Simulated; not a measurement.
# Ni2Se2, PBE +U: a self-consistent calculation at fixed positions

Program: an electronic-structure code (development build), plane waves with its own PAW datasets. The cell is a known structure type with other elements put in, at an estimated volume. It was generated, and needn't be a real material.

## Input

Lengths are in Å, energies in eV and positions fractional. Keys for the starting density, mixing and convergence are left out.

```yaml
crystal:
  lattice:
    - [5.12987206, 2.56493603, 2.56493603]
    - [2.56493603, 5.12987206, 2.56493603]
    - [2.56493603, 2.56493603, 5.12987206]
  atoms:
    - { symbol: Ni, position: [0.0, 0.0, 0.0], spin: 2.0 }
    - { symbol: Ni, position: [0.5, 0.5, 0.5], spin: 2.0 }
    - { symbol: Se, position: [0.25, 0.25, 0.25] }
    - { symbol: Se, position: [0.75, 0.75, 0.75] }
kpoints:
  mp_grid: { grid: [6, 6, 6], shift: [0.0, 0.0, 0.0] }
magnetization:
  spin_polarized: true
scf:
  occupations: { method: fermi_dirac }
hamiltonian:
  pseudopotentials: { kind: paw }
  xc: pbe
  hubbard:
    projectors: all-electron-ortho-atomic
    sites: [{ species: Ni, l: d, u_eff: 4.64 }]
basis:
  ecutwfc: 420
```

## Result

- Free energy: -22614.9681 eV per cell, -5653.7420 eV per atom (its zero depends on the PAW datasets)
- Energy extrapolated to zero smearing: -22614.9575 eV per cell
- Valence electrons: 68
- k-points at the start of the run: 112 (the crystal's symmetry wasn't imposed)
- Spin: collinear
- Total spin moment of the cell: about 0.0 μB

Electrons near each atom are the smooth valence density's integral over a sphere (radii in Å: Ni 1.38, Se 1.40). The spheres may overlap, only waves up to 11 Å⁻¹ are summed, and the values aren't ionic charges. The spin moments are the program's own, from other spheres that don't overlap.

| Atom | Electrons | Spin moment, μB |
|---|---|---|
| Ni 1 | 17.36 | -1.28 |
| Ni 2 | 17.36 | 1.28 |
| Se 3 | 15.17 | 0.00 |
| Se 4 | 15.17 | 0.00 |

Long-wave Fourier components of the smooth valence density, as the integral over the cell of the density times exp(-iG·r), in electrons:

| h k l | d, Å | Re | Im |
|---|---|---|---|
| 0 1 1 | 2.962 | 5.30 | 0.00 |
| 1 0 1 | 2.962 | 5.30 | 0.00 |
| 1 1 0 | 2.962 | 5.30 | 0.00 |
| 2 2 2 | 2.962 | 5.31 | 0.00 |
| 1 2 1 | 2.565 | 44.3 | 0.00 |
| 1 1 2 | 2.565 | 44.3 | 0.00 |
| 2 1 1 | 2.565 | 44.3 | 0.00 |
| 1 0 -1 | 1.814 | 33.3 | 0.00 |
| 1 -1 0 | 1.814 | 33.3 | 0.00 |
| 2 3 3 | 1.814 | 33.3 | 0.00 |
| 3 2 3 | 1.814 | 33.3 | 0.00 |
| 3 3 2 | 1.814 | 33.3 | 0.00 |
| 0 1 -1 | 1.814 | 33.3 | 0.00 |
| 0 2 0 | 1.547 | 4.67 | 0.00 |

This state isn't known to be the ground state.
